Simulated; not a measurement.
# S2, PBE: a self-consistent calculation at fixed positions

Program: an electronic-structure code (development build), plane waves with its own PAW datasets. The system is an isolated atom, molecule or cluster in a periodic box.

## Input

Lengths are in Å, energies in eV and positions fractional. Keys for the starting density, mixing and convergence are left out.

```yaml
crystal:
  lattice:
    - [8.17509, 0.0, 0.0]
    - [0.0, 9.17437, 0.0]
    - [0.0, 0.0, 7.371628]
  atoms:
    - { symbol: S, position: [0.616437, 0.422487, 0.646737] }
    - { symbol: S, position: [0.732689, 0.657992, 0.48178] }
kpoints:
  mp_grid: { grid: [1, 1, 1], shift: [0.0, 0.0, 0.0] }
magnetization:
  spin_polarized: false
scf:
  occupations: { method: fermi_dirac }
  lower_state_search: "off"
hamiltonian:
  pseudopotentials: { kind: paw }
  xc: pbe
basis:
  ecutwfc: 420
```

## Result

- Free energy: -1799.8296 eV per cell, -899.9148 eV per atom (its zero depends on the PAW datasets)
- Energy extrapolated to zero smearing: -1799.6908 eV per cell
- Valence electrons: 12
- k-points at the start of the run: 1
- Spin: not polarised

Electrons near each atom are the smooth valence density's integral over a sphere (radii in Å: S 1.32). The spheres may overlap, only waves up to 11 Å⁻¹ are summed, and the values aren't ionic charges.

| Atom | Electrons |
|---|---|
| S 1 | 4.72 |
| S 2 | 4.72 |

Long-wave Fourier components of the smooth valence density, as its integral over the cell times exp(-iG·r), in electrons:

| h k l | d, Å | Re | Im |
|---|---|---|---|
| 0 1 0 | 9.174 | -7.85 | 2.03 |
| 1 0 0 | 8.175 | -4.52 | 8.81 |
| 0 0 1 | 7.372 | -8.25 | 3.53 |
| 1 1 0 | 6.104 | 0.97 | -4.34 |
| 1 -1 0 | 6.104 | 5.93 | -6.67 |
| 0 1 1 | 5.746 | 7.19 | -5.54 |
| 0 1 -1 | 5.746 | 2.99 | 0.45 |
| 1 0 1 | 5.475 | 0.63 | -8.94 |
| 1 0 -1 | 5.475 | 4.51 | -3.74 |
| 1 1 1 | 4.701 | 1.25 | 6.78 |
| 1 1 -1 | 4.701 | 0.18 | -0.25 |
| 1 -1 1 | 4.701 | -1.67 | 4.98 |
| 1 -1 -1 | 4.701 | -7.35 | 3.47 |
| 0 2 0 | 4.587 | 0.75 | -0.42 |

This state isn't known to be the ground state.
